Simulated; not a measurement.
# La2As8Co2, PBE with spin-orbit coupling: a self-consistent calculation at fixed positions

Program: an electronic-structure code (development build), plane waves with its own PAW datasets. The cell is a known structure type with other elements put in, at an estimated volume. It was generated, and needn't be a real material.

## Input

Lengths are in Å, energies in eV and positions fractional. Keys for the starting density, mixing and convergence are left out.

```yaml
crystal:
  lattice:
    - [8.288556, 0.0, 0.0]
    - [0.0, 4.393441, 0.0]
    - [0.0, 0.0, 7.558827]
  atoms:
    - { symbol: La, position: [0.25, 0.0, 0.388] }
    - { symbol: La, position: [0.75, 0.0, 0.612] }
    - { symbol: As, position: [0.0, 0.0, 0.0] }
    - { symbol: As, position: [0.5, 0.0, 0.0] }
    - { symbol: As, position: [0.25, 0.5, 0.022] }
    - { symbol: As, position: [0.75, 0.5, 0.978] }
    - { symbol: Co, position: [0.25, 0.0, 0.813] }
    - { symbol: Co, position: [0.75, 0.0, 0.187] }
    - { symbol: As, position: [0.061, 0.5, 0.708] }
    - { symbol: As, position: [0.439, 0.5, 0.708] }
    - { symbol: As, position: [0.561, 0.5, 0.292] }
    - { symbol: As, position: [0.939, 0.5, 0.292] }
kpoints:
  mp_grid: { grid: [2, 4, 3], shift: [0.0, 0.0, 0.0] }
magnetization:
  noncollinear: true
  spin_orbit: true
scf:
  occupations: { method: gaussian, width: 0.0222 }
hamiltonian:
  pseudopotentials: { kind: paw_fr }
  xc: pbe
basis:
  ecutwfc: 420
```

## Result

- Free energy: -61614.7150 eV per cell, -5134.5596 eV per atom (its zero depends on the PAW datasets)
- Energy extrapolated to zero smearing: -61614.7117 eV per cell
- Valence electrons: 176
- k-points at the start of the run: 12
- Spin: spinor wavefunctions, with every site's spin moment under 0.01 μB

Electrons near each atom are the smooth valence density's integral over a sphere (radii in Å: La 1.40, As 1.40, Co 1.39). The spheres may overlap, only waves up to 11 Å⁻¹ are summed, and the values aren't ionic charges.

| Atom | Electrons |
|---|---|
| La 1 | 8.07 |
| La 2 | 8.07 |
| As 3 | 13.89 |
| As 4 | 13.89 |
| As 5 | 13.84 |
| As 6 | 13.84 |
| Co 7 | 16.48 |
| Co 8 | 16.48 |
| As 9 | 13.79 |
| As 10 | 13.79 |
| As 11 | 13.79 |
| As 12 | 13.79 |

Long-wave Fourier components of the smooth valence density, as its integral over the cell times exp(-iG·r), in electrons:

| h k l | d, Å | Re | Im |
|---|---|---|---|
| 0 0 1 | 7.559 | 39.4 | 0.00 |
| 1 0 1 | 5.585 | 33.8 | 0.00 |
| 1 0 -1 | 5.585 | -33.8 | 0.00 |
| 0 1 0 | 4.393 | -6.62 | 0.00 |
| 2 0 0 | 4.144 | -6.53 | 0.00 |
| 0 1 1 | 3.798 | 14.6 | 0.00 |
| 0 1 -1 | 3.798 | 14.6 | 0.00 |
| 0 0 2 | 3.779 | -12.6 | 0.00 |
| 2 0 1 | 3.634 | -10.8 | 0.00 |
| 2 0 -1 | 3.634 | -10.8 | 0.00 |
| 1 1 1 | 3.453 | 5.87 | 0.00 |
| 1 1 -1 | 3.453 | -5.87 | 0.00 |
| 1 -1 1 | 3.453 | 5.87 | 0.00 |
| 1 -1 -1 | 3.453 | -5.87 | 0.00 |

A later search on this cell and these settings reached a state 6.8 meV per atom lower, so the state above isn't the ground state.
